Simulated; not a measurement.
# OFH, a composed functional: a self-consistent calculation at fixed positions

Program: an electronic-structure code (development build), plane waves with its own PAW datasets. The system is an isolated atom, molecule or cluster in a periodic box.

## Input

Lengths are in Å, energies in eV and positions fractional. Keys for the starting density, mixing and convergence are left out.

```yaml
crystal:
  lattice:
    - [7.411374, 0.0, 0.0]
    - [0.0, 8.684737, 0.0]
    - [0.0, 0.0, 8.053705]
  atoms:
    - { symbol: O, position: [0.483131488, 0.476844553, 0.560383889] }
    - { symbol: F, position: [0.522283115, 0.40767368, 0.439616111] }
    - { symbol: H, position: [0.477716885, 0.59232632, 0.525371159] }
kpoints:
  mp_grid: { grid: [1, 1, 1], shift: [0.0, 0.0, 0.0] }
magnetization:
  spin_polarized: false
scf:
  occupations: { method: fermi_dirac }
  lower_state_search: "off"
hamiltonian:
  pseudopotentials: { kind: paw }
  xc:
    exchange: { pbe: { weight: 1.0, kappa: 1.073, mu: 0.124 } }
    correlation: pbe
basis:
  ecutwfc: 420
```

## Result

- Free energy: -1369.1296 eV per cell, -456.3765 eV per atom (its zero depends on the PAW datasets)
- Energy extrapolated to zero smearing: -1369.1296 eV per cell
- Valence electrons: 14
- k-points at the start of the run: 1
- Spin: not polarised

Electrons near each atom are the smooth valence density's integral over a sphere (radii in Å: O 0.95, F 0.96, H 0.66). The spheres may overlap, only waves up to 11 Å⁻¹ are summed, and the values aren't ionic charges.

| Atom | Electrons |
|---|---|
| O 1 | 6.40 |
| F 2 | 7.24 |
| H 3 | 0.89 |

Long-wave Fourier components of the smooth valence density, as its integral over the cell times exp(-iG·r), in electrons:

| h k l | d, Å | Re | Im |
|---|---|---|---|
| 0 1 0 | 8.685 | -12.2 | -4.22 |
| 0 0 1 | 8.054 | -12.4 | -0.16 |
| 1 0 0 | 7.411 | -13.1 | 0.22 |
| 0 1 1 | 5.905 | 9.69 | 3.54 |
| 0 1 -1 | 5.905 | 11.9 | 3.91 |
| 1 1 0 | 5.638 | 11.8 | 3.89 |
| 1 -1 0 | 5.638 | 10.9 | -4.06 |
| 1 0 1 | 5.454 | 12.2 | 0.00 |
| 1 0 -1 | 5.454 | 11.0 | -0.38 |
| 1 1 1 | 4.619 | -9.98 | -3.50 |
| 1 1 -1 | 4.619 | -11.0 | -3.38 |
| 1 -1 1 | 4.619 | -11.2 | 3.94 |
| 1 -1 -1 | 4.619 | -8.17 | 3.23 |
| 0 2 0 | 4.342 | 7.75 | 6.56 |

This state isn't known to be the ground state.
